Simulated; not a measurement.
# S2TlCo2, r2SCAN: a self-consistent calculation at fixed positions

Program: an electronic-structure code (development build), plane waves with its own PAW datasets. The cell is strained, with displaced atoms. It was generated, and needn't be a real material.

## Input

Lengths are in Å, energies in eV and positions fractional. Keys for the starting density, mixing and convergence are left out.

```yaml
crystal:
  lattice:
    - [0.066184, 3.811625, 0.01558]
    - [3.498826, 0.066184, -0.007023]
    - [1.794666, 1.911926, -6.085281]
  atoms:
    - { symbol: S, position: [0.346794, 0.354808, 0.285559] }
    - { symbol: S, position: [0.685388, 0.695288, 0.684799] }
    - { symbol: Tl, position: [0.995581, 0.979188, 0.016829] }
    - { symbol: Co, position: [0.740895, 0.260424, 0.502596] }
    - { symbol: Co, position: [0.25013, 0.744839, 0.50809] }
kpoints:
  mp_grid: { grid: [5, 5, 3], shift: [0.5, 0.5, 0.5] }
magnetization:
  spin_polarized: false
scf:
  occupations: { method: gaussian, width: 0.0979 }
  lower_state_search: "off"
hamiltonian:
  pseudopotentials: { kind: paw }
  xc: r2scan
basis:
  ecutwfc: 500
```

## Result

- Free energy: -23534.2231 eV per cell, -4706.8446 eV per atom (its zero depends on the PAW datasets)
- Energy extrapolated to zero smearing: -23534.2096 eV per cell
- Valence electrons: 59
- k-points at the start of the run: 38
- Spin: not polarised

Electrons near each atom are the smooth valence density's integral over a sphere (radii in Å: S 1.32, Tl 1.40, Co 1.39). The spheres may overlap, only waves up to 11 Å⁻¹ are summed, and the values aren't ionic charges.

| Atom | Electrons |
|---|---|
| S 1 | 5.59 |
| S 2 | 5.95 |
| Tl 3 | 11.23 |
| Co 4 | 17.50 |
| Co 5 | 17.37 |

Long-wave Fourier components of the smooth valence density, as the integral over the cell of the density times exp(-iG·r), in electrons:

| h k l | d, Å | Re | Im |
|---|---|---|---|
| 0 0 1 | 6.089 | -23.5 | -0.38 |
| 1 0 0 | 3.645 | 4.16 | 0.54 |
| 1 0 1 | 3.627 | 4.84 | -0.61 |
| 0 1 1 | 3.365 | 4.34 | 0.43 |
| 0 1 0 | 3.357 | 3.43 | 1.46 |
| 0 0 2 | 3.045 | 28.0 | -4.01 |
| 1 0 -1 | 2.790 | 11.0 | -0.01 |
| 1 0 2 | 2.766 | 8.76 | -0.73 |
| 0 1 2 | 2.655 | 9.31 | -0.34 |
| 0 1 -1 | 2.644 | 11.2 | 0.42 |
| 1 1 1 | 2.624 | -13.7 | 0.15 |
| 1 -1 0 | 2.531 | -13.5 | -1.39 |
| 1 1 0 | 2.412 | 25.8 | 1.56 |
| 1 1 2 | 2.408 | 27.2 | -1.47 |

This state isn't known to be the ground state. Spin polarisation was switched off, and a magnetic state may lie much lower.
